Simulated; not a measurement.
# Ir2P2, r2SCAN: a self-consistent calculation at fixed positions

Program: an electronic-structure code (development build), plane waves with its own PAW datasets. The cell is disordered. It was generated, and needn't be a real material.

## Input

Lengths are in Å, energies in eV and positions fractional. Keys for the starting density, mixing and convergence are left out.

```yaml
crystal:
  lattice:
    - [3.716426, 0.234758, 0.401203]
    - [0.833027, 4.767585, -0.067064]
    - [-0.051328, 0.638706, 4.232176]
  atoms:
    - { symbol: Ir, position: [0.034603, 0.012847, 0.58166] }
    - { symbol: Ir, position: [0.930076, 0.657244, 0.129587] }
    - { symbol: P, position: [0.385228, 0.094379, 0.036777] }
    - { symbol: P, position: [0.461591, 0.382948, 0.439369] }
kpoints:
  mp_grid: { grid: [5, 4, 4], shift: [0.5, 0.5, 0.0] }
magnetization:
  spin_polarized: false
scf:
  occupations: { method: gaussian, width: 0.2341 }
  lower_state_search: "off"
hamiltonian:
  pseudopotentials: { kind: paw }
  xc: r2scan
basis:
  ecutwfc: 500
```

## Result

- Free energy: -25413.2150 eV per cell, -6353.3038 eV per atom (its zero depends on the PAW datasets)
- Energy extrapolated to zero smearing: -25413.1678 eV per cell
- Valence electrons: 44
- k-points at the start of the run: 40
- Spin: not polarised

Electrons near each atom are the smooth valence density's integral over a sphere (radii in Å: Ir 1.40, P 1.39). The spheres may overlap, only waves up to 11 Å⁻¹ are summed, and the values aren't ionic charges.

| Atom | Electrons |
|---|---|
| Ir 1 | 15.81 |
| Ir 2 | 15.77 |
| P 3 | 4.45 |
| P 4 | 4.50 |

Long-wave Fourier components of the smooth valence density, as its integral over the cell times exp(-iG·r), in electrons:

| h k l | d, Å | Re | Im |
|---|---|---|---|
| 0 1 0 | 4.680 | 6.28 | 6.25 |
| 0 0 1 | 4.231 | -2.25 | -4.80 |
| 1 0 0 | 3.634 | 17.8 | 0.34 |
| 0 1 1 | 3.328 | -4.15 | 17.0 |
| 1 1 0 | 3.237 | 0.27 | 3.81 |
| 0 1 -1 | 2.979 | -15.6 | -2.41 |
| 1 0 1 | 2.866 | 1.63 | 3.03 |
| 1 1 1 | 2.771 | -9.75 | 14.4 |
| 1 0 -1 | 2.659 | -5.18 | 4.54 |
| 1 -1 0 | 2.605 | 7.95 | -11.2 |
| 1 1 -1 | 2.409 | -16.4 | -4.40 |
| 0 2 0 | 2.340 | 4.66 | -8.03 |
| 1 -1 -1 | 2.226 | -2.42 | -7.96 |
| 1 -1 1 | 2.211 | -11.7 | -0.26 |

This state isn't known to be the ground state.
